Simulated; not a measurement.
# PdPtF6, PBEsol with spin-orbit coupling: a self-consistent calculation at fixed positions

Program: an electronic-structure code (development build), plane waves with its own PAW datasets. The cell matches entry 1538920 of the Crystallography Open Database, at 1.021 times its volume per atom.

## Input

Lengths are in Å, energies in eV and positions fractional. Keys for the starting density, mixing and convergence are left out.

```yaml
crystal:
  lattice:
    - [5.073692, 0.0, 0.0]
    - [-2.536846, 4.39395, 0.0]
    - [0.0, -2.929297, 4.805807]
  atoms:
    - { symbol: Pd, position: [0.0, 0.0, 0.0], spin: 1, spin_axis: [1.0, 0.0, 0.0] }
    - { symbol: Pt, position: [0.5, 0.0, 0.5] }
    - { symbol: F, position: [0.2743, 0.1651, 0.7361] }
    - { symbol: F, position: [0.571, 0.8453, 0.7361] }
    - { symbol: F, position: [0.8908, 0.4618, 0.7361] }
    - { symbol: F, position: [0.7257, 0.8349, 0.2639] }
    - { symbol: F, position: [0.429, 0.1547, 0.2639] }
    - { symbol: F, position: [0.1092, 0.5382, 0.2639] }
kpoints:
  mp_grid: { grid: [4, 5, 4], shift: [0.5, 0.5, 0.0] }
magnetization:
  noncollinear: true
  spin_orbit: true
scf:
  occupations: { method: fermi_dirac }
hamiltonian:
  pseudopotentials: { kind: paw_fr }
  xc: pbesol
basis:
  ecutwfc: 420
```

## Result

- Free energy: -24122.4894 eV per cell, -3015.3112 eV per atom (its zero depends on the PAW datasets)
- Energy extrapolated to zero smearing: -24122.4800 eV per cell
- Valence electrons: 78
- k-points at the start of the run: 40
- Spin: spinor wavefunctions
- Total spin moment of the cell: about (1.9, 0.0, -0.1) μB

Electrons near each atom are the smooth valence density's integral over a sphere (radii in Å: Pd 1.40, Pt 1.40, F 0.96). The spheres may overlap, only waves up to 11 Å⁻¹ are summed, and the values aren't ionic charges. The spin moments are the program's own, under a smooth weight round each atom that overlaps its neighbours', so an atom can show some of a neighbour's spin and they needn't add up to the total.

| Atom | Electrons | Spin moment (x, y, z), μB |
|---|---|---|
| Pd 1 | 16.86 | 1.22, 0.02, -0.05 |
| Pt 2 | 17.65 | 0.11, -0.04, 0.00 |
| F 3 | 6.69 | 0.11, -0.01, 0.00 |
| F 4 | 6.69 | 0.11, -0.01, 0.00 |
| F 5 | 6.69 | 0.11, -0.01, -0.01 |
| F 6 | 6.69 | 0.11, -0.01, 0.00 |
| F 7 | 6.69 | 0.11, -0.01, 0.00 |
| F 8 | 6.69 | 0.11, -0.01, -0.01 |

Long-wave Fourier components of the smooth valence density, as its integral over the cell times exp(-iG·r), in electrons:

| h k l | d, Å | Re | Im |
|---|---|---|---|
| 0 0 1 | 4.806 | -2.77 | 0.00 |
| 0 1 -1 | 4.203 | -2.78 | 0.00 |
| 1 0 0 | 4.203 | -2.78 | 0.00 |
| 1 -1 0 | 4.203 | -2.78 | 0.00 |
| 0 1 0 | 3.752 | 26.8 | 0.00 |
| 1 0 -1 | 3.752 | 26.8 | 0.00 |
| 1 -1 1 | 3.752 | 26.8 | 0.00 |
| 1 0 1 | 2.787 | 20.1 | 0.00 |
| 1 -1 -1 | 2.787 | 20.1 | 0.00 |
| 0 1 -2 | 2.787 | 20.1 | 0.00 |
| 1 1 -1 | 2.537 | 4.71 | 0.00 |
| 1 -2 1 | 2.537 | 4.71 | 0.00 |
| 2 -1 0 | 2.537 | 4.71 | 0.00 |
| 0 1 1 | 2.411 | 3.54 | 0.00 |

This state isn't known to be the ground state.
